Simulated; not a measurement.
# BeK4As2, ωPBEh: a self-consistent calculation at fixed positions

Program: an electronic-structure code (development build), plane waves with its own PAW datasets. The cell is strained, with displaced atoms. It was generated, and needn't be a real material.

## Input

Lengths are in Å, energies in eV and positions fractional. Keys for the starting density, mixing and convergence are left out.

```yaml
crystal:
  lattice:
    - [2.953384, 4.961442, -0.013426]
    - [-2.850022, 4.901765, -0.062245]
    - [0.039453, -3.353873, 8.775601]
  atoms:
    - { symbol: Be, position: [3.4e-05, 0.005739, 0.99657] }
    - { symbol: K, position: [0.371878, 0.386091, 0.125905] }
    - { symbol: K, position: [0.638005, 0.622939, 0.87371] }
    - { symbol: As, position: [0.074075, 0.079159, 0.23978] }
    - { symbol: As, position: [0.912495, 0.914494, 0.743463] }
    - { symbol: K, position: [0.209399, 0.215607, 0.627697] }
    - { symbol: K, position: [0.789553, 0.791898, 0.367353] }
kpoints:
  mp_grid: { grid: [3, 3, 1], shift: [0, 0, 0] }
magnetization:
  spin_polarized: false
scf:
  occupations: { method: fermi_dirac }
hamiltonian:
  pseudopotentials: { kind: paw }
  xc: wpbeh
basis:
  ecutwfc: 420
```

## Result

The hybrid ran on the mesh above. Its free energy and density were then corrected to a 4×4×2 mesh, by adding the change that a PBE run showed between the two meshes.

- Free energy: -15968.1165 eV per cell, -2281.1595 eV per atom (its zero depends on the PAW datasets)
- Valence electrons: 68
- k-points at the start of the run: 5
- Spin: not polarised

Electrons near each atom are the smooth valence density's integral over a sphere (radii in Å: Be 1.31, K 1.40, As 1.40). The spheres may overlap, only waves up to 11 Å⁻¹ are summed, and the values aren't ionic charges.

| Atom | Electrons |
|---|---|
| Be 1 | 1.82 |
| K 2 | 7.83 |
| K 3 | 7.83 |
| As 4 | 14.06 |
| As 5 | 14.02 |
| K 6 | 7.83 |
| K 7 | 7.83 |

Long-wave Fourier components of the smooth valence density, as its integral over the cell times exp(-iG·r), in electrons:

| h k l | d, Å | Re | Im |
|---|---|---|---|
| 0 0 1 | 8.749 | 2.36 | -0.08 |
| 1 0 0 | 4.963 | 18.2 | 1.26 |
| 1 1 -1 | 4.859 | 17.2 | 0.61 |
| 0 1 0 | 4.849 | 16.9 | 0.61 |
| 1 0 -1 | 4.700 | 2.79 | -0.02 |
| 0 1 -1 | 4.670 | 1.84 | 0.00 |
| 1 1 0 | 4.592 | 2.36 | 1.02 |
| 0 0 2 | 4.374 | -24.9 | -2.63 |
| 1 0 1 | 4.014 | -16.2 | -0.56 |
| 1 1 -2 | 3.971 | -16.8 | 0.89 |
| 0 1 1 | 3.912 | -16.1 | -0.56 |
| 0 1 -2 | 3.644 | 0.62 | 0.75 |
| 1 0 -2 | 3.626 | 1.18 | 0.61 |
| 1 1 1 | 3.566 | 0.96 | -2.70 |

This state isn't known to be the ground state.
